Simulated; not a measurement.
# Ge4Cu2Pr2, r2SCAN: a self-consistent calculation at fixed positions

Program: an electronic-structure code (development build), plane waves with its own PAW datasets. The cell is a known structure type with other elements put in, at an estimated volume. It was generated, and needn't be a real material.

## Input

Lengths are in Å, energies in eV and positions fractional. Keys for the starting density, mixing and convergence are left out.

```yaml
crystal:
  lattice:
    - [3.928908, 0.0, 0.0]
    - [0.0, 3.928908, 0.0]
    - [0.0, 0.0, 9.274764]
  atoms:
    - { symbol: Ge, position: [0.25, 0.25, 0.6565] }
    - { symbol: Ge, position: [0.75, 0.75, 0.3435] }
    - { symbol: Cu, position: [0.75, 0.25, 0.0] }
    - { symbol: Cu, position: [0.25, 0.75, 0.0] }
    - { symbol: Pr, position: [0.25, 0.25, 0.2503] }
    - { symbol: Pr, position: [0.75, 0.75, 0.7497] }
    - { symbol: Ge, position: [0.75, 0.25, 0.5] }
    - { symbol: Ge, position: [0.25, 0.75, 0.5] }
kpoints:
  mp_grid: { grid: [5, 5, 2], shift: [0.0, 0.0, 0.0] }
magnetization:
  spin_polarized: false
scf:
  occupations: { method: cold, width: 0.1679 }
  lower_state_search: standard
hamiltonian:
  pseudopotentials: { kind: paw }
  xc: r2scan
basis:
  ecutwfc: 500
```

## Result

- Free energy: -44366.2794 eV per cell, -5545.7849 eV per atom (its zero depends on the PAW datasets)
- Energy extrapolated to zero smearing: -44366.2570 eV per cell
- Valence electrons: 120
- k-points at the start of the run: 12
- Spin: not polarised

Electrons near each atom are the smooth valence density's integral over a sphere (radii in Å: Ge 1.40, Cu 1.40, Pr 1.40). The spheres may overlap, only waves up to 11 Å⁻¹ are summed, and the values aren't ionic charges.

| Atom | Electrons |
|---|---|
| Ge 1 | 13.48 |
| Ge 2 | 13.48 |
| Cu 3 | 18.37 |
| Cu 4 | 18.37 |
| Pr 5 | 10.60 |
| Pr 6 | 10.60 |
| Ge 7 | 13.53 |
| Ge 8 | 13.53 |

Long-wave Fourier components of the smooth valence density, as its integral over the cell times exp(-iG·r), in electrons:

| h k l | d, Å | Re | Im |
|---|---|---|---|
| 0 0 1 | 9.275 | -4.65 | 0.00 |
| 0 0 2 | 4.637 | 30.4 | 0.00 |
| 0 1 1 | 3.618 | 3.71 | 0.00 |
| 0 1 -1 | 3.618 | -3.71 | 0.00 |
| 1 0 1 | 3.618 | 3.71 | 0.00 |
| 1 0 -1 | 3.618 | -3.71 | 0.00 |
| 0 0 3 | 3.092 | 29.7 | 0.00 |
| 0 1 2 | 2.998 | -17.6 | 0.00 |
| 0 1 -2 | 2.998 | 17.6 | 0.00 |
| 1 0 2 | 2.998 | -17.6 | 0.00 |
| 1 0 -2 | 2.998 | 17.6 | 0.00 |
| 1 1 0 | 2.778 | 18.1 | 0.00 |
| 1 -1 0 | 2.778 | -18.1 | 0.00 |
| 1 1 1 | 2.661 | 19.4 | 0.00 |

This state isn't known to be the ground state.
